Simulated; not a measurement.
# W2YCuO8, PBE: a self-consistent calculation at fixed positions

Program: an electronic-structure code (development build), plane waves with its own PAW datasets. The cell is disordered. It was generated, and needn't be a real material.

## Input

Lengths are in Å, energies in eV and positions fractional. Keys for the starting density, mixing and convergence are left out.

```yaml
crystal:
  lattice:
    - [5.7335, 0.580596, -1.520167]
    - [-0.023953, 5.758422, -0.057464]
    - [0.862699, 0.03697, 4.521724]
  atoms:
    - { symbol: W, position: [0.824835, 0.377171, 0.12867] }
    - { symbol: W, position: [0.867297, 0.732288, 0.700835] }
    - { symbol: "Y", position: [0.206895, 0.263104, 0.651509] }
    - { symbol: Cu, position: [0.493287, 0.054001, 0.177974] }
    - { symbol: O, position: [0.403321, 0.730061, 0.954507] }
    - { symbol: O, position: [0.274397, 0.63152, 0.348078] }
    - { symbol: O, position: [0.089588, 0.979316, 0.036789] }
    - { symbol: O, position: [0.827775, 0.060038, 0.422739] }
    - { symbol: O, position: [0.418296, 0.439939, 0.100578] }
    - { symbol: O, position: [0.509026, 0.562454, 0.655274] }
    - { symbol: O, position: [0.469762, 0.874836, 0.629574] }
    - { symbol: O, position: [0.934764, 0.780092, 0.209956] }
kpoints:
  mp_grid: { grid: [3, 3, 4], shift: [0.5, 0.0, 0.0] }
magnetization:
  spin_polarized: false
scf:
  occupations: { method: gaussian, width: 0.0155 }
  lower_state_search: "off"
hamiltonian:
  pseudopotentials: { kind: paw }
  xc: pbe
basis:
  ecutwfc: 420
```

## Result

- Free energy: -35755.2373 eV per cell, -2979.6031 eV per atom (its zero depends on the PAW datasets)
- Energy extrapolated to zero smearing: -35755.2362 eV per cell
- Valence electrons: 106
- k-points at the start of the run: 19
- Spin: not polarised

Electrons near each atom are the smooth valence density's integral over a sphere (radii in Å: W 1.40, Y 1.40, Cu 1.40, O 0.95). The spheres may overlap, only waves up to 11 Å⁻¹ are summed, and the values aren't ionic charges.

| Atom | Electrons |
|---|---|
| W 1 | 11.87 |
| W 2 | 11.83 |
| Y 3 | 8.72 |
| Cu 4 | 18.24 |
| O 5 | 5.34 |
| O 6 | 5.32 |
| O 7 | 5.41 |
| O 8 | 5.51 |
| O 9 | 5.43 |
| O 10 | 5.38 |
| O 11 | 5.45 |
| O 12 | 5.42 |

Long-wave Fourier components of the smooth valence density, as the integral over the cell of the density times exp(-iG·r), in electrons:

| h k l | d, Å | Re | Im |
|---|---|---|---|
| 1 0 0 | 5.918 | -11.0 | 1.84 |
| 0 1 0 | 5.732 | 7.19 | 6.51 |
| 0 0 1 | 4.592 | 8.30 | -13.0 |
| 1 1 0 | 4.330 | -7.88 | 2.49 |
| 1 -1 0 | 3.933 | -4.23 | -2.57 |
| 1 0 -1 | 3.757 | -7.65 | -7.05 |
| 0 1 1 | 3.591 | -9.96 | -14.6 |
| 0 1 -1 | 3.577 | 13.0 | 6.00 |
| 1 0 1 | 3.512 | -1.67 | 5.65 |
| 1 1 -1 | 3.228 | -6.32 | -2.20 |
| 1 1 1 | 3.078 | 13.0 | -8.16 |
| 1 -1 -1 | 3.062 | -2.27 | -33.7 |
| 2 0 0 | 2.959 | 15.3 | 24.3 |
| 1 -1 1 | 2.917 | -13.5 | 10.4 |

This state isn't known to be the ground state.
